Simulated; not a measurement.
# SiH4, r2SCAN: a self-consistent calculation at fixed positions

Program: an electronic-structure code (development build), plane waves with its own PAW datasets. The system is an isolated atom, molecule or cluster in a periodic box.

## Input

Lengths are in Å, energies in eV and positions fractional. Keys for the starting density, mixing and convergence are left out.

```yaml
crystal:
  lattice:
    - [11.162951, 0.0, 0.0]
    - [0.0, 11.160326, 0.0]
    - [0.0, 0.0, 11.12552]
  atoms:
    - { symbol: Si, position: [0.509597467, 0.479039679, 0.503998225] }
    - { symbol: H, position: [0.554161684, 0.402759899, 0.595980053] }
    - { symbol: H, position: [0.597334793, 0.478050168, 0.404019947] }
    - { symbol: H, position: [0.402665207, 0.435323145, 0.459513209] }
    - { symbol: H, position: [0.499371409, 0.597240101, 0.546368346] }
kpoints:
  mp_grid: { grid: [1, 1, 1], shift: [0.0, 0.0, 0.0] }
magnetization:
  spin_polarized: false
scf:
  occupations: { method: fixed }
  lower_state_search: "off"
hamiltonian:
  pseudopotentials: { kind: paw }
  xc: r2scan
basis:
  ecutwfc: 500
```

## Result

- Free energy: -702.5807 eV per cell, -140.5161 eV per atom (its zero depends on the PAW datasets)
- Valence electrons: 8
- k-points at the start of the run: 1
- Spin: not polarised

Electrons near each atom are the smooth valence density's integral over a sphere (radii in Å: Si 1.40, H 0.66). The spheres may overlap, only waves up to 11 Å⁻¹ are summed, and the values aren't ionic charges.

| Atom | Electrons |
|---|---|
| Si 1 | 4.28 |
| H 2 | 0.77 |
| H 3 | 0.73 |
| H 4 | 0.79 |
| H 5 | 0.78 |

Long-wave Fourier components of the smooth valence density, as its integral over the cell times exp(-iG·r), in electrons:

| h k l | d, Å | Re | Im |
|---|---|---|---|
| 1 0 0 | 11.163 | -7.11 | 0.56 |
| 0 1 0 | 11.160 | -7.06 | -1.00 |
| 0 0 1 | 11.126 | -7.11 | 0.11 |
| 1 1 0 | 7.893 | 6.33 | 0.30 |
| 1 -1 0 | 7.893 | 6.19 | -1.33 |
| 1 0 1 | 7.880 | 6.32 | -0.61 |
| 1 0 -1 | 7.880 | 6.34 | -0.16 |
| 0 1 1 | 7.879 | 6.27 | 0.86 |
| 0 1 -1 | 7.879 | 6.28 | 0.81 |
| 1 1 1 | 6.437 | -5.64 | -0.10 |
| 1 1 -1 | 6.437 | -5.57 | -0.53 |
| 1 -1 1 | 6.437 | -5.57 | 0.99 |
| 1 -1 -1 | 6.437 | -5.52 | 1.06 |
| 2 0 0 | 5.582 | 4.93 | -0.92 |

This state isn't known to be the ground state.
